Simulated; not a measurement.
# Pd4In2Dy2, r2SCAN: a self-consistent calculation at fixed positions

Program: an electronic-structure code (development build), plane waves with its own PAW datasets. The cell is strained, with displaced atoms. It was generated, and needn't be a real material.

## Input

Lengths are in Å, energies in eV and positions fractional. Keys for the starting density, mixing and convergence are left out.

```yaml
crystal:
  lattice:
    - [-6.738831, 3.327894, 3.399743]
    - [3.360139, -0.00911, 3.390299]
    - [3.389556, 3.4067, -0.038527]
  atoms:
    - { symbol: Pd, position: [0.119844, 0.374595, 0.396816] }
    - { symbol: Pd, position: [0.639965, 0.824432, 0.984772] }
    - { symbol: Pd, position: [0.373738, 0.241478, 0.060176] }
    - { symbol: Pd, position: [0.865644, 0.62277, 0.619492] }
    - { symbol: In, position: [0.976863, 0.026498, 0.028721] }
    - { symbol: In, position: [0.541722, 0.550204, 0.539793] }
    - { symbol: Dy, position: [0.254944, 0.789851, 0.736014] }
    - { symbol: Dy, position: [0.763781, 0.304142, 0.293013] }
kpoints:
  mp_grid: { grid: [3, 5, 5], shift: [0.0, 0.5, 0.5] }
magnetization:
  spin_polarized: false
scf:
  occupations: { method: gaussian, width: 0.015 }
  lower_state_search: standard
hamiltonian:
  pseudopotentials: { kind: paw }
  xc: r2scan
basis:
  ecutwfc: 500
```

## Result

- Free energy: -60398.0287 eV per cell, -7549.7536 eV per atom (its zero depends on the PAW datasets)
- Energy extrapolated to zero smearing: -60398.0258 eV per cell
- Valence electrons: 138
- k-points at the start of the run: 38
- Spin: not polarised

Electrons near each atom are the smooth valence density's integral over a sphere (radii in Å: Pd 1.40, In 1.40, Dy 1.40). The spheres may overlap, only waves up to 11 Å⁻¹ are summed, and the values aren't ionic charges.

| Atom | Electrons |
|---|---|
| Pd 1 | 17.32 |
| Pd 2 | 17.53 |
| Pd 3 | 17.34 |
| Pd 4 | 17.54 |
| In 5 | 11.59 |
| In 6 | 11.64 |
| Dy 7 | 17.90 |
| Dy 8 | 18.12 |

Long-wave Fourier components of the smooth valence density, as its integral over the cell times exp(-iG·r), in electrons:

| h k l | d, Å | Re | Im |
|---|---|---|---|
| 1 0 0 | 7.774 | 2.22 | 6.76 |
| 0 0 1 | 4.118 | 0.41 | -1.69 |
| 0 1 0 | 4.104 | -14.1 | 0.04 |
| 1 -1 -1 | 4.070 | 6.21 | 8.04 |
| 1 0 -1 | 3.955 | -26.7 | 0.40 |
| 1 -1 0 | 3.909 | 4.34 | -1.14 |
| 0 1 1 | 3.896 | -7.12 | 2.50 |
| 2 0 0 | 3.887 | -16.1 | 1.67 |
| 1 1 0 | 3.402 | -6.59 | -10.0 |
| 1 0 1 | 3.389 | -4.05 | -4.42 |
| 2 -1 -1 | 3.372 | -8.81 | 2.47 |
| 2 0 -1 | 3.131 | 10.5 | 7.45 |
| 1 1 1 | 3.094 | -1.58 | 14.0 |
| 2 -1 0 | 3.092 | -7.16 | 3.56 |

This state isn't known to be the ground state.
